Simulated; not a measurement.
# Li4Ti8O16, a composed functional: a self-consistent calculation at fixed positions

Program: an electronic-structure code (development build), plane waves with its own PAW datasets. The cell is strained, with displaced atoms. It was generated, and needn't be a real material.

## Input

Lengths are in Å, energies in eV and positions fractional. Keys for the starting density, mixing and convergence are left out.

```yaml
crystal:
  lattice:
    - [-4.202354, 0.034933, 4.136641]
    - [4.161494, 0.013175, 4.09578]
    - [-0.021758, 8.57717, 0.048108]
  atoms:
    - { symbol: Li, position: [0.992073, 0.993914, 0.992832] }
    - { symbol: Li, position: [0.508097, 0.521542, 0.501455] }
    - { symbol: Li, position: [0.993115, 0.488073, 0.271149] }
    - { symbol: Li, position: [0.498095, 0.994306, 0.73551] }
    - { symbol: Ti, position: [0.007631, 0.274055, 0.614956] }
    - { symbol: Ti, position: [0.496706, 0.750977, 0.11226] }
    - { symbol: Ti, position: [0.220294, 0.500439, 0.87658] }
    - { symbol: Ti, position: [0.741058, 0.974691, 0.38566] }
    - { symbol: Ti, position: [0.246858, 0.007448, 0.37958] }
    - { symbol: Ti, position: [0.752937, 0.518145, 0.87271] }
    - { symbol: Ti, position: [0.988646, 0.757356, 0.629953] }
    - { symbol: Ti, position: [0.489882, 0.272137, 0.126361] }
    - { symbol: O, position: [0.018377, 0.780298, 0.390575] }
    - { symbol: O, position: [0.5241, 0.273818, 0.893999] }
    - { symbol: O, position: [0.273773, 0.993917, 0.154016] }
    - { symbol: O, position: [0.774782, 0.497026, 0.640547] }
    - { symbol: O, position: [0.277942, 0.491998, 0.104595] }
    - { symbol: O, position: [0.788881, 0.983744, 0.626687] }
    - { symbol: O, position: [0.990252, 0.249899, 0.868507] }
    - { symbol: O, position: [0.506859, 0.756667, 0.353348] }
    - { symbol: O, position: [0.233402, 0.014963, 0.619394] }
    - { symbol: O, position: [0.726441, 0.504004, 0.106836] }
    - { symbol: O, position: [0.0003, 0.71345, 0.846339] }
    - { symbol: O, position: [0.495868, 0.22129, 0.351128] }
    - { symbol: O, position: [0.983901, 0.193715, 0.37788] }
    - { symbol: O, position: [0.496574, 0.708424, 0.89894] }
    - { symbol: O, position: [0.19483, 0.498331, 0.636409] }
    - { symbol: O, position: [0.714819, 0.991337, 0.171057] }
kpoints:
  mp_grid: { grid: [3, 3, 2], shift: [0.0, 0.0, 0.5] }
magnetization:
  spin_polarized: false
scf:
  occupations: { method: fermi_dirac, width: 0.0387 }
  lower_state_search: "off"
hamiltonian:
  pseudopotentials: { kind: paw }
  xc: { exchange: { pbe: 0.77, slater: 0.23 }, correlation: pbe }
basis:
  ecutwfc: 420
```

## Result

- Free energy: -29719.5683 eV per cell, -1061.4132 eV per atom (its zero depends on the PAW datasets)
- Energy extrapolated to zero smearing: -29719.5414 eV per cell
- Valence electrons: 204
- k-points at the start of the run: 9
- Spin: not polarised

Electrons near each atom are the smooth valence density's integral over a sphere (radii in Å: Li 1.40, Ti 1.40, O 0.95). The spheres may overlap, only waves up to 11 Å⁻¹ are summed, and the values aren't ionic charges.

| Atom | Electrons |
|---|---|
| Li 1 | 3.25 |
| Li 2 | 3.31 |
| Li 3 | 3.16 |
| Li 4 | 3.40 |
| Ti 5 | 12.27 |
| Ti 6 | 12.14 |
| Ti 7 | 11.93 |
| Ti 8 | 12.20 |
| Ti 9 | 12.16 |
| Ti 10 | 12.22 |
| Ti 11 | 12.50 |
| Ti 12 | 12.10 |
| O 13 | 5.78 |
| O 14 | 5.70 |
| O 15 | 5.75 |
| O 16 | 5.79 |
| O 17 | 5.81 |
| O 18 | 5.79 |
| O 19 | 5.68 |
| O 20 | 5.76 |
| O 21 | 5.72 |
| O 22 | 5.75 |
| O 23 | 5.91 |
| O 24 | 5.76 |
| O 25 | 5.79 |
| O 26 | 5.82 |
| O 27 | 5.87 |
| O 28 | 5.77 |

Long-wave Fourier components of the smooth valence density, as its integral over the cell times exp(-iG·r), in electrons:

| h k l | d, Å | Re | Im |
|---|---|---|---|
| 0 0 1 | 8.577 | -0.79 | 0.26 |
| 1 0 0 | 5.896 | 2.53 | 1.07 |
| 0 1 0 | 5.838 | -1.72 | 3.05 |
| 1 0 1 | 4.885 | -32.0 | 32.3 |
| 0 1 1 | 4.837 | -33.0 | -29.8 |
| 1 0 -1 | 4.832 | -28.2 | -33.2 |
| 0 1 -1 | 4.816 | -30.2 | 29.4 |
| 0 0 2 | 4.288 | -1.47 | 0.87 |
| 1 -1 0 | 4.182 | 3.40 | -0.27 |
| 1 1 0 | 4.116 | -4.04 | -1.23 |
| 1 -1 1 | 3.766 | 0.85 | -2.43 |
| 1 -1 -1 | 3.751 | -1.86 | 3.64 |
| 1 1 1 | 3.727 | 2.29 | -3.76 |
| 1 1 -1 | 3.694 | 3.88 | 2.19 |

This state isn't known to be the ground state.
